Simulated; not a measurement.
# Hg2Os2, a composed functional: a self-consistent calculation at fixed positions

Program: an electronic-structure code (development build), plane waves with its own PAW datasets. The cell is a known structure type with other elements put in, at an estimated volume. It was generated, and needn't be a real material.

## Input

Lengths are in Å, energies in eV and positions fractional. Keys for the starting density, mixing and convergence are left out.

```yaml
crystal:
  lattice:
    - [4.24641619, 0.0, 0.0]
    - [0.0, 4.24641619, 0.0]
    - [0.0, 0.0, 3.68484714]
  atoms:
    - { symbol: Hg, position: [0.0, 0.0, 0.0] }
    - { symbol: Os, position: [0.0, 0.5, 0.5] }
    - { symbol: Os, position: [0.5, 0.0, 0.5] }
    - { symbol: Hg, position: [0.5, 0.5, 0.0] }
kpoints:
  mp_grid: { grid: [4, 4, 5], shift: [0.0, 0.0, 0.0] }
magnetization:
  spin_polarized: false
scf:
  occupations: { method: methfessel_paxton, width: 0.1086 }
  lower_state_search: "off"
hamiltonian:
  pseudopotentials: { kind: paw }
  xc:
    exchange: { pbe: { weight: 1.0, kappa: 0.94, mu: 0.2342 } }
    correlation: lda
basis:
  ecutwfc: 420
```

## Result

- Free energy: -50864.6335 eV per cell, -12716.1584 eV per atom (its zero depends on the PAW datasets)
- Energy extrapolated to zero smearing: -50864.6313 eV per cell
- Valence electrons: 72
- k-points at the start of the run: 18
- Spin: not polarised

Electrons near each atom are the smooth valence density's integral over a sphere (radii in Å: Hg 1.40, Os 1.40). The spheres may overlap, only waves up to 11 Å⁻¹ are summed, and the values aren't ionic charges.

| Atom | Electrons |
|---|---|
| Hg 1 | 18.94 |
| Os 2 | 14.77 |
| Os 3 | 14.77 |
| Hg 4 | 18.94 |

Long-wave Fourier components of the smooth valence density, as its integral over the cell times exp(-iG·r), in electrons:

| h k l | d, Å | Re | Im |
|---|---|---|---|
| 0 0 1 | 3.685 | 7.08 | 0.00 |
| 1 1 0 | 3.003 | 6.76 | 0.00 |
| 1 -1 0 | 3.003 | 6.76 | 0.00 |
| 1 1 1 | 2.328 | 32.5 | 0.00 |
| 1 1 -1 | 2.328 | 32.5 | 0.00 |
| 1 -1 1 | 2.328 | 32.5 | 0.00 |
| 1 -1 -1 | 2.328 | 32.5 | 0.00 |
| 0 2 0 | 2.123 | 28.4 | 0.00 |
| 2 0 0 | 2.123 | 28.4 | 0.00 |
| 0 0 2 | 1.842 | 22.2 | 0.00 |
| 0 2 1 | 1.840 | 4.73 | 0.00 |
| 0 2 -1 | 1.840 | 4.73 | 0.00 |
| 2 0 1 | 1.840 | 4.73 | 0.00 |
| 2 0 -1 | 1.840 | 4.73 | 0.00 |

This state isn't known to be the ground state.
